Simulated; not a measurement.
# Sb12Ir4, r2SCAN +U: a self-consistent calculation at fixed positions

Program: an electronic-structure code (development build), plane waves with its own PAW datasets. The cell is disordered. It was generated, and needn't be a real material.

## Input

Lengths are in Å, energies in eV and positions fractional. Keys for the starting density, mixing and convergence are left out.

```yaml
crystal:
  lattice:
    - [6.200157, 1.314233, -0.861952]
    - [-1.179824, 7.096908, -0.026944]
    - [0.003861, 0.210401, 8.703244]
  atoms:
    - { symbol: Sb, position: [0.501543, 0.723762, 0.299686] }
    - { symbol: Sb, position: [0.562579, 0.880555, 0.985137] }
    - { symbol: Sb, position: [0.18235, 0.091689, 0.834754] }
    - { symbol: Sb, position: [0.300814, 0.806779, 0.624156] }
    - { symbol: Sb, position: [0.265691, 0.414664, 0.394704] }
    - { symbol: Sb, position: [0.804804, 0.374704, 0.25683] }
    - { symbol: Sb, position: [0.498061, 0.143763, 0.605618] }
    - { symbol: Sb, position: [0.139731, 0.364578, 0.070287] }
    - { symbol: Sb, position: [0.471765, 0.119449, 0.236582] }
    - { symbol: Sb, position: [0.970052, 0.001246, 0.138806] }
    - { symbol: Sb, position: [0.861296, 0.819161, 0.760183] }
    - { symbol: Sb, position: [0.63001, 0.518145, 0.609269] }
    - { symbol: Ir, position: [0.936408, 0.683009, 0.445296] }
    - { symbol: Ir, position: [0.393129, 0.531364, 0.870844] }
    - { symbol: Ir, position: [0.909807, 0.080456, 0.496832] }
    - { symbol: Ir, position: [0.756826, 0.26372, 0.881899] }
kpoints:
  mp_grid: { grid: [3, 3, 2], shift: [0.0, 0.5, 0.5] }
magnetization:
  spin_polarized: false
scf:
  occupations: { method: gaussian, width: 0.1056 }
  lower_state_search: "off"
hamiltonian:
  pseudopotentials: { kind: paw }
  xc: r2scan
  hubbard:
    projectors: all-electron-ortho-atomic
    sites: [{ species: Ir, l: d, u_eff: 1.75 }]
basis:
  ecutwfc: 500
```

## Result

- Free energy: -125767.1875 eV per cell, -7860.4492 eV per atom (its zero depends on the PAW datasets)
- Energy extrapolated to zero smearing: -125767.1587 eV per cell
- Valence electrons: 248
- k-points at the start of the run: 9
- Spin: not polarised

Electrons near each atom are the smooth valence density's integral over a sphere (radii in Å: Sb 1.40, Ir 1.40). The spheres may overlap, only waves up to 11 Å⁻¹ are summed, and the values aren't ionic charges.

| Atom | Electrons |
|---|---|
| Sb 1 | 13.08 |
| Sb 2 | 13.10 |
| Sb 3 | 13.10 |
| Sb 4 | 13.14 |
| Sb 5 | 13.17 |
| Sb 6 | 13.09 |
| Sb 7 | 13.13 |
| Sb 8 | 13.18 |
| Sb 9 | 13.15 |
| Sb 10 | 13.00 |
| Sb 11 | 13.02 |
| Sb 12 | 13.16 |
| Ir 13 | 15.84 |
| Ir 14 | 15.75 |
| Ir 15 | 15.71 |
| Ir 16 | 15.76 |

Eigenvalues of the Hubbard occupation matrices (for one spin):

- Ir 13 5d: 0.75 0.79 0.81 0.87 0.93
- Ir 14 5d: 0.73 0.78 0.82 0.91 0.94
- Ir 15 5d: 0.76 0.82 0.83 0.85 0.91
- Ir 16 5d: 0.72 0.75 0.88 0.89 0.91

Long-wave Fourier components of the smooth valence density, as the integral over the cell of the density times exp(-iG·r), in electrons:

| h k l | d, Å | Re | Im |
|---|---|---|---|
| 0 0 1 | 8.630 | -11.1 | 4.88 |
| 0 1 0 | 7.185 | 8.18 | -10.6 |
| 1 0 0 | 6.335 | -10.4 | 9.22 |
| 0 1 1 | 5.594 | -2.75 | -9.89 |
| 1 0 -1 | 5.458 | -3.65 | 3.48 |
| 0 1 -1 | 5.452 | 18.8 | -25.3 |
| 1 1 0 | 4.867 | 12.4 | -0.85 |
| 1 0 1 | 4.816 | -1.63 | -14.0 |
| 1 -1 0 | 4.644 | 12.3 | 12.5 |
| 1 1 -1 | 4.398 | -2.95 | -33.8 |
| 0 0 2 | 4.315 | -0.28 | 11.9 |
| 1 -1 -1 | 4.296 | -14.7 | 16.6 |
| 1 1 1 | 4.097 | -6.33 | 8.70 |
| 1 -1 1 | 3.910 | 15.0 | 36.1 |

This state isn't known to be the ground state.
